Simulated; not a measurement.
# O6HfNa2H6, a composed functional: a self-consistent calculation at fixed positions

Program: an electronic-structure code (development build), plane waves with its own PAW datasets. The cell is strained, with displaced atoms. It was generated, and needn't be a real material.

## Input

Lengths are in Å, energies in eV and positions fractional. Keys for the starting density, mixing and convergence are left out.

```yaml
crystal:
  lattice:
    - [3.123042, 1.715001, 4.857756]
    - [-3.043593, 1.58931, 4.853396]
    - [-0.069127, -3.313759, 4.859032]
  atoms:
    - { symbol: O, position: [0.570088, 0.887916, 0.265672] }
    - { symbol: O, position: [0.300802, 0.581155, 0.880346] }
    - { symbol: O, position: [0.882994, 0.295351, 0.567798] }
    - { symbol: O, position: [0.396028, 0.109591, 0.709131] }
    - { symbol: O, position: [0.730357, 0.408621, 0.129302] }
    - { symbol: O, position: [0.143872, 0.71415, 0.415237] }
    - { symbol: Hf, position: [0.488407, 0.509707, 0.496317] }
    - { symbol: Na, position: [0.843887, 0.820921, 0.834223] }
    - { symbol: Na, position: [0.181587, 0.174055, 0.1326] }
    - { symbol: H, position: [0.642446, 0.971046, 0.359387] }
    - { symbol: H, position: [0.373596, 0.619374, 0.953458] }
    - { symbol: H, position: [0.930287, 0.356143, 0.667253] }
    - { symbol: H, position: [0.362906, 0.080877, 0.629407] }
    - { symbol: H, position: [0.633833, 0.344899, 0.061989] }
    - { symbol: H, position: [0.068884, 0.622372, 0.355478] }
kpoints:
  mp_grid: { grid: [4, 4, 4], shift: [0.0, 0.0, 0.5] }
magnetization:
  spin_polarized: false
scf:
  occupations: { method: fermi_dirac, width: 0.0339 }
  lower_state_search: "off"
hamiltonian:
  pseudopotentials: { kind: paw }
  xc: { exchange: r2scan, correlation: pbesol }
basis:
  ecutwfc: 500
```

## Result

- Free energy: -22247.6456 eV per cell, -1483.1764 eV per atom (its zero depends on the PAW datasets)
- Energy extrapolated to zero smearing: -22247.6456 eV per cell
- Valence electrons: 86
- k-points at the start of the run: 32
- Spin: not polarised

Electrons near each atom are the smooth valence density's integral over a sphere (radii in Å: O 0.95, Hf 1.40, Na 1.40, H 0.66). The spheres may overlap, only waves up to 11 Å⁻¹ are summed, and the values aren't ionic charges.

| Atom | Electrons |
|---|---|
| O 1 | 5.74 |
| O 2 | 5.97 |
| O 3 | 5.82 |
| O 4 | 6.16 |
| O 5 | 5.78 |
| O 6 | 5.83 |
| Hf 7 | 24.11 |
| Na 8 | 8.35 |
| Na 9 | 8.42 |
| H 10 | 0.61 |
| H 11 | 1.24 |
| H 12 | 0.93 |
| H 13 | 2.05 |
| H 14 | 0.76 |
| H 15 | 0.75 |

Long-wave Fourier components of the smooth valence density, as its integral over the cell times exp(-iG·r), in electrons:

| h k l | d, Å | Re | Im |
|---|---|---|---|
| 1 0 0 | 5.013 | -19.0 | -3.61 |
| 1 1 1 | 4.857 | -33.8 | -1.35 |
| 0 1 0 | 4.843 | -18.8 | 0.81 |
| 0 0 1 | 4.700 | -16.5 | -0.38 |
| 0 1 1 | 4.304 | 15.6 | -0.90 |
| 1 0 1 | 4.203 | 16.4 | 2.75 |
| 1 1 0 | 4.099 | 14.2 | -1.34 |
| 1 -1 0 | 3.081 | 15.5 | 1.54 |
| 2 1 1 | 3.009 | 6.59 | 0.17 |
| 1 2 1 | 2.969 | 9.16 | -2.98 |
| 1 0 -1 | 2.968 | 15.7 | -0.73 |
| 1 1 2 | 2.938 | 7.21 | 3.26 |
| 0 1 -1 | 2.865 | 17.3 | -1.98 |
| 1 -1 -1 | 2.625 | -3.75 | -4.43 |

This state isn't known to be the ground state.
